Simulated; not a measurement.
# GeBaAg2Se4, r2SCAN: a self-consistent calculation at fixed positions

Program: an electronic-structure code (development build), plane waves with its own PAW datasets. The cell is disordered. It was generated, and needn't be a real material.

## Input

Lengths are in Å, energies in eV and positions fractional. Keys for the starting density, mixing and convergence are left out.

```yaml
crystal:
  lattice:
    - [5.475342, 0.079891, -0.103186]
    - [-0.119399, 6.505446, -0.812856]
    - [1.845804, 0.305122, 6.23201]
  atoms:
    - { symbol: Ge, position: [0.39668, 0.275595, 0.115634] }
    - { symbol: Ba, position: [0.341726, 0.775192, 0.954925] }
    - { symbol: Ag, position: [0.932205, 0.351774, 0.000668] }
    - { symbol: Ag, position: [0.928585, 0.614368, 0.429477] }
    - { symbol: Se, position: [0.632165, 0.310166, 0.68803] }
    - { symbol: Se, position: [0.907943, 0.970982, 0.734119] }
    - { symbol: Se, position: [0.202892, 0.277363, 0.547219] }
    - { symbol: Se, position: [0.765967, 0.984538, 0.249981] }
kpoints:
  mp_grid: { grid: [4, 3, 3], shift: [0.0, 0.0, 0.0] }
magnetization:
  spin_polarized: false
scf:
  occupations: { method: fermi_dirac }
  lower_state_search: "off"
hamiltonian:
  pseudopotentials: { kind: paw }
  xc: r2scan
basis:
  ecutwfc: 500
```

## Result

- Free energy: -47387.9368 eV per cell, -5923.4921 eV per atom (its zero depends on the PAW datasets)
- Energy extrapolated to zero smearing: -47387.8479 eV per cell
- Valence electrons: 126
- k-points at the start of the run: 19
- Spin: not polarised

Electrons near each atom are the smooth valence density's integral over a sphere (radii in Å: Ge 1.40, Ba 1.40, Ag 1.40, Se 1.40). The spheres may overlap, only waves up to 11 Å⁻¹ are summed, and the values aren't ionic charges.

| Atom | Electrons |
|---|---|
| Ge 1 | 12.61 |
| Ba 2 | 7.30 |
| Ag 3 | 17.92 |
| Ag 4 | 17.84 |
| Se 5 | 14.85 |
| Se 6 | 14.88 |
| Se 7 | 14.82 |
| Se 8 | 14.78 |

Long-wave Fourier components of the smooth valence density, as the integral over the cell of the density times exp(-iG·r), in electrons:

| h k l | d, Å | Re | Im |
|---|---|---|---|
| 0 1 0 | 6.536 | -3.04 | -31.3 |
| 0 0 1 | 6.252 | -2.59 | 3.69 |
| 1 0 0 | 5.278 | 24.3 | 19.6 |
| 0 1 -1 | 4.710 | -5.74 | -9.11 |
| 1 0 1 | 4.698 | -9.55 | -0.33 |
| 0 1 1 | 4.348 | 12.6 | -6.88 |
| 1 1 0 | 4.147 | -10.5 | 20.3 |
| 1 -1 0 | 4.067 | 4.39 | -0.41 |
| 1 -1 1 | 3.894 | -10.8 | 17.3 |
| 1 1 1 | 3.741 | 24.5 | 11.6 |
| 1 0 -1 | 3.588 | -8.60 | -2.79 |
| 0 2 0 | 3.268 | -12.2 | 22.0 |
| 1 1 -1 | 3.228 | 5.63 | -37.1 |
| 0 0 2 | 3.126 | 4.64 | -14.1 |

This state isn't known to be the ground state.
